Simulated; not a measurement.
# ScK, r2SCAN: a self-consistent calculation at fixed positions

Program: an electronic-structure code (development build), plane waves with its own PAW datasets. The cell is a known structure type with other elements put in, at an estimated volume, with no exact symmetry. It was generated, and needn't be a real material.

## Input

Lengths are in Å, energies in eV and positions fractional. Keys for the starting density, mixing and convergence are left out.

```yaml
crystal:
  lattice:
    - [-0.04548266, 3.00488727, 3.03220614]
    - [3.01611382, -0.06230469, 3.04902817]
    - [2.91674688, 2.92234236, 0.03706225]
  atoms:
    - { symbol: Sc, position: [0.993331, 0.001102, 0.026519] }
    - { symbol: K, position: [0.49026, 0.496338, 0.512018] }
kpoints:
  mp_grid: { grid: [5, 5, 5], shift: [0.0, 0.0, 0.0] }
magnetization:
  spin_polarized: false
scf:
  occupations: { method: tetrahedron }
  lower_state_search: "off"
hamiltonian:
  pseudopotentials: { kind: paw }
  xc: r2scan
basis:
  ecutwfc: 500
```

## Result

- Free energy: -3679.8239 eV per cell, -1839.9120 eV per atom (its zero depends on the PAW datasets)
- Valence electrons: 20
- k-points at the start of the run: 63
- Spin: not polarised

Electrons near each atom are the smooth valence density's integral over a sphere (radii in Å: Sc 1.40, K 1.40). The spheres may overlap, only waves up to 11 Å⁻¹ are summed, and the values aren't ionic charges.

| Atom | Electrons |
|---|---|
| Sc 1 | 9.38 |
| K 2 | 8.06 |

Long-wave Fourier components of the smooth valence density, as its integral over the cell times exp(-iG·r), in electrons:

| h k l | d, Å | Re | Im |
|---|---|---|---|
| 0 1 0 | 3.535 | 1.38 | -0.18 |
| 1 0 0 | 3.509 | 1.38 | -0.05 |
| 1 1 1 | 3.437 | 1.29 | -0.95 |
| 0 0 1 | 3.381 | 1.24 | -0.71 |
| 1 1 0 | 3.022 | 11.1 | 0.62 |
| 1 0 1 | 2.992 | 11.0 | -0.84 |
| 0 1 1 | 2.986 | 10.9 | -1.33 |
| 1 -1 0 | 2.167 | 8.07 | 0.36 |
| 1 2 1 | 2.144 | 7.92 | -0.52 |
| 2 1 1 | 2.134 | 7.89 | -0.17 |
| 0 1 -1 | 2.118 | 7.76 | 1.04 |
| 1 0 -1 | 2.105 | 7.63 | 1.37 |
| 1 1 2 | 2.064 | 7.34 | -1.49 |
| 0 2 1 | 1.835 | 1.10 | -0.58 |

This state isn't known to be the ground state.
